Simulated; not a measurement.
# Pa4, PBE: a self-consistent calculation at fixed positions

Program: an electronic-structure code (development build), plane waves with its own PAW datasets. The cell is strained, with displaced atoms. It was generated, and needn't be a real material.

## Input

Lengths are in Å, energies in eV and positions fractional. Keys for the starting density, mixing and convergence are left out.

```yaml
crystal:
  lattice:
    - [-1.883868, 2.081534, 4.98685]
    - [3.928459, 0.030599, 3.377247]
    - [-0.020833, 3.987939, 0.062467]
  atoms:
    - { symbol: Pa, position: [0.994299, 0.996391, 0.012202] }
    - { symbol: Pa, position: [0.976708, 0.500046, 0.516885] }
    - { symbol: Pa, position: [0.493482, 0.23279, 0.766108] }
    - { symbol: Pa, position: [0.515719, 0.727731, 0.263901] }
kpoints:
  mp_grid: { grid: [4, 4, 5], shift: [0.5, 0.0, 0.5] }
magnetization:
  spin_polarized: false
scf:
  occupations: { method: fermi_dirac }
  lower_state_search: "off"
hamiltonian:
  pseudopotentials: { kind: paw }
  xc: pbe
basis:
  ecutwfc: 420
```

## Result

- Free energy: -54591.2029 eV per cell, -13647.8007 eV per atom (its zero depends on the PAW datasets)
- Energy extrapolated to zero smearing: -54591.0388 eV per cell
- Valence electrons: 52
- k-points at the start of the run: 40
- Spin: not polarised

Electrons near each atom are the smooth valence density's integral over a sphere (radii in Å: Pa 1.40). The spheres may overlap, only waves up to 11 Å⁻¹ are summed, and the values aren't ionic charges.

| Atom | Electrons |
|---|---|
| Pa 1 | 9.95 |
| Pa 2 | 9.99 |
| Pa 3 | 9.95 |
| Pa 4 | 9.99 |

Long-wave Fourier components of the smooth valence density, as its integral over the cell times exp(-iG·r), in electrons:

| h k l | d, Å | Re | Im |
|---|---|---|---|
| 1 0 0 | 4.977 | -0.05 | 2.15 |
| 0 1 0 | 4.869 | -0.29 | 0.17 |
| 1 1 0 | 4.289 | -0.79 | -0.78 |
| 1 0 1 | 3.740 | 0.84 | -0.65 |
| 0 0 1 | 3.662 | 0.10 | 0.18 |
| 1 1 1 | 3.171 | 0.01 | 0.10 |
| 0 1 -1 | 3.120 | 0.18 | -1.14 |
| 1 -1 0 | 3.005 | 0.87 | -0.77 |
| 1 -1 1 | 2.797 | 16.0 | -2.07 |
| 0 1 1 | 2.766 | 15.8 | -0.40 |
| 2 1 0 | 2.606 | 0.99 | -0.62 |
| 2 1 1 | 2.591 | 13.5 | 0.50 |
| 2 0 1 | 2.590 | -0.84 | -0.52 |
| 1 2 0 | 2.559 | 13.0 | 2.18 |

This state isn't known to be the ground state.
